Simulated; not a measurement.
# PtCl, r2SCAN: a self-consistent calculation at fixed positions

Program: an electronic-structure code (development build), plane waves with its own PAW datasets. The cell is a known structure type with other elements put in, then strained and with its atoms displaced. It was generated, and needn't be a real material.

## Input

Lengths are in Å, energies in eV and positions fractional. Keys for the starting density, mixing and convergence are left out.

```yaml
crystal:
  lattice:
    - [0.018568, 2.761951, 2.742394]
    - [2.785844, 0.005469, 2.755493]
    - [2.771861, 2.761066, 0.019452]
  atoms:
    - { symbol: Pt, position: [0.009712, 0.966313, 0.008625] }
    - { symbol: Cl, position: [0.502714, 0.609522, 0.358839] }
kpoints:
  mp_grid: { grid: [6, 6, 6], shift: [0.0, 0.0, 0.5] }
magnetization:
  spin_polarized: false
scf:
  occupations: { method: fermi_dirac, width: 0.0133 }
  lower_state_search: "off"
hamiltonian:
  pseudopotentials: { kind: paw }
  xc: r2scan
basis:
  ecutwfc: 500
```

## Result

- Free energy: -13618.8108 eV per cell, -6809.4054 eV per atom (its zero depends on the PAW datasets)
- Energy extrapolated to zero smearing: -13618.8101 eV per cell
- Valence electrons: 25
- k-points at the start of the run: 108
- Spin: not polarised

Electrons near each atom are the smooth valence density's integral over a sphere (radii in Å: Pt 1.40, Cl 1.28). The spheres may overlap, only waves up to 11 Å⁻¹ are summed, and the values aren't ionic charges.

| Atom | Electrons |
|---|---|
| Pt 1 | 16.78 |
| Cl 2 | 6.26 |

Long-wave Fourier components of the smooth valence density, as its integral over the cell times exp(-iG·r), in electrons:

| h k l | d, Å | Re | Im |
|---|---|---|---|
| 1 1 1 | 3.199 | 7.81 | 0.43 |
| 0 1 0 | 3.190 | 8.34 | 4.81 |
| 1 0 0 | 3.170 | 7.74 | -0.64 |
| 0 0 1 | 3.169 | 9.06 | -3.51 |
| 0 1 1 | 2.769 | 12.8 | 2.16 |
| 1 0 1 | 2.759 | 11.9 | 1.08 |
| 1 1 0 | 2.739 | 12.1 | -0.38 |
| 1 2 1 | 1.959 | 7.05 | 1.29 |
| 1 1 2 | 1.956 | 6.83 | 1.34 |
| 1 -1 0 | 1.953 | 6.96 | -0.91 |
| 2 1 1 | 1.946 | 7.55 | 0.43 |
| 0 1 -1 | 1.942 | 5.91 | 0.45 |
| 1 0 -1 | 1.936 | 6.85 | -0.97 |
| 1 2 2 | 1.674 | 3.79 | 0.91 |

This state isn't known to be the ground state.
